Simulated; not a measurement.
# Au2SrSi2, r2SCAN: a self-consistent calculation at fixed positions

Program: an electronic-structure code (development build), plane waves with its own PAW datasets. The cell is a slab in vacuum. It was generated, and needn't be a real material.

## Input

Lengths are in Å, energies in eV and positions fractional. Keys for the starting density, mixing and convergence are left out.

```yaml
crystal:
  lattice:
    - [4.348124, 0.0, 0.0]
    - [-0.098847, -4.498339, 0.0]
    - [0.0, 0.0, 16.387545]
  atoms:
    - { symbol: Au, position: [0.453336, 0.918054, 0.112608] }
    - { symbol: Au, position: [0.945989, 0.422954, 0.111751] }
    - { symbol: Sr, position: [0.45535, 0.425936, 0.271061] }
    - { symbol: Si, position: [0.446764, 0.434515, 0.042619] }
    - { symbol: Si, position: [0.950148, 0.921706, 0.180609] }
kpoints:
  mp_grid: { grid: [4, 4, 1], shift: [0.5, 0.5, 0.0] }
magnetization:
  spin_polarized: false
scf:
  occupations: { method: fermi_dirac, width: 0.0789 }
  lower_state_search: "off"
hamiltonian:
  pseudopotentials: { kind: paw }
  xc: r2scan
basis:
  ecutwfc: 500
```

## Result

- Free energy: -31159.5981 eV per cell, -6231.9196 eV per atom (its zero depends on the PAW datasets)
- Energy extrapolated to zero smearing: -31159.5543 eV per cell
- Valence electrons: 56
- k-points at the start of the run: 8
- Spin: not polarised

Electrons near each atom are the smooth valence density's integral over a sphere (radii in Å: Au 1.40, Sr 1.40, Si 1.40). The spheres may overlap, only waves up to 11 Å⁻¹ are summed, and the values aren't ionic charges.

| Atom | Electrons |
|---|---|
| Au 1 | 18.08 |
| Au 2 | 18.08 |
| Sr 3 | 7.97 |
| Si 4 | 3.31 |
| Si 5 | 3.47 |

Long-wave Fourier components of the smooth valence density, as its integral over the cell times exp(-iG·r), in electrons:

| h k l | d, Å | Re | Im |
|---|---|---|---|
| 0 0 1 | 16.387 | 32.6 | -38.2 |
| 0 0 2 | 8.194 | -2.02 | -37.0 |
| 0 0 3 | 5.463 | -14.8 | -21.9 |
| 0 1 0 | 4.498 | -5.99 | -2.27 |
| 1 0 0 | 4.347 | -6.14 | -1.10 |
| 0 1 1 | 4.338 | -2.39 | 4.72 |
| 0 1 -1 | 4.338 | 1.22 | -4.22 |
| 1 0 1 | 4.202 | -1.27 | 5.13 |
| 1 0 -1 | 4.202 | 0.50 | -4.43 |
| 0 0 4 | 4.097 | -21.2 | -11.9 |
| 0 1 2 | 3.943 | 3.78 | -0.13 |
| 0 1 -2 | 3.943 | 1.12 | 2.83 |
| 1 0 2 | 3.840 | 4.09 | -0.71 |
| 1 0 -2 | 3.840 | 1.88 | 2.41 |

This state isn't known to be the ground state.
